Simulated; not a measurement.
# As2Mn2O6N, PBE: a self-consistent calculation at fixed positions

Program: an electronic-structure code (development build), plane waves with its own PAW datasets. The cell is a crystal's, with a point defect. It was generated, and needn't be a real material.

## Input

Lengths are in Å, energies in eV and positions fractional. Keys for the starting density, mixing and convergence are left out.

```yaml
crystal:
  lattice:
    - [3.41622, 4.387759, 0.000111]
    - [3.436661, -4.403506, 0.004188]
    - [1.071092, -0.000288, -4.74738]
  atoms:
    - { symbol: As, position: [0.765461, 0.746998, 0.426832] }
    - { symbol: As, position: [0.227323, 0.232174, 0.606354] }
    - { symbol: Mn, position: [0.699337, 0.304174, 0.984764] }
    - { symbol: Mn, position: [0.311586, 0.69332, 0.019285] }
    - { symbol: O, position: [0.602481, 0.610965, 0.720717] }
    - { symbol: O, position: [0.402055, 0.405992, 0.278227] }
    - { symbol: O, position: [0.990626, 0.994914, 0.485199] }
    - { symbol: O, position: [0.594841, 0.922363, 0.205111] }
    - { symbol: "N", position: [0.061189, 0.375825, 0.766722] }
    - { symbol: O, position: [0.413367, 0.095522, 0.762276] }
    - { symbol: O, position: [0.925589, 0.605299, 0.233517] }
kpoints:
  mp_grid: { grid: [4, 4, 4], shift: [0.0, 0.0, 0.0] }
magnetization:
  spin_polarized: false
scf:
  occupations: { method: fermi_dirac }
  lower_state_search: "off"
hamiltonian:
  pseudopotentials: { kind: paw }
  xc: pbe
basis:
  ecutwfc: 420
```

## Result

- Free energy: -21287.6458 eV per cell, -1935.2405 eV per atom (its zero depends on the PAW datasets)
- Energy extrapolated to zero smearing: -21287.3903 eV per cell
- Valence electrons: 101
- k-points at the start of the run: 36
- Spin: not polarised

Electrons near each atom are the smooth valence density's integral over a sphere (radii in Å: As 1.40, Mn 1.40, O 0.95, N 1.02). The spheres may overlap, only waves up to 11 Å⁻¹ are summed, and the values aren't ionic charges.

| Atom | Electrons |
|---|---|
| As 1 | 16.98 |
| As 2 | 16.66 |
| Mn 3 | 14.09 |
| Mn 4 | 14.04 |
| O 5 | 5.91 |
| O 6 | 5.69 |
| O 7 | 5.84 |
| O 8 | 5.61 |
| N 9 | 5.16 |
| O 10 | 5.79 |
| O 11 | 5.81 |

Long-wave Fourier components of the smooth valence density, as its integral over the cell times exp(-iG·r), in electrons:

| h k l | d, Å | Re | Im |
|---|---|---|---|
| 0 1 0 | 5.334 | -9.08 | 0.26 |
| 1 0 0 | 5.310 | -9.39 | 1.83 |
| 0 0 1 | 4.748 | 0.10 | 0.54 |
| 1 -1 0 | 4.396 | 12.0 | -0.53 |
| 0 1 1 | 3.901 | 7.97 | 0.59 |
| 1 0 1 | 3.894 | -1.70 | -1.37 |
| 1 1 0 | 3.343 | -8.74 | -1.90 |
| 0 1 -1 | 3.274 | -28.4 | -2.78 |
| 1 0 -1 | 3.267 | -25.0 | 0.13 |
| 1 -1 1 | 3.227 | -39.4 | 4.28 |
| 1 -1 -1 | 3.224 | -41.9 | -0.17 |
| 1 1 1 | 3.069 | 42.4 | -1.43 |
| 1 -2 0 | 2.689 | 12.4 | -0.31 |
| 2 -1 0 | 2.679 | 16.7 | -2.08 |

This state isn't known to be the ground state.
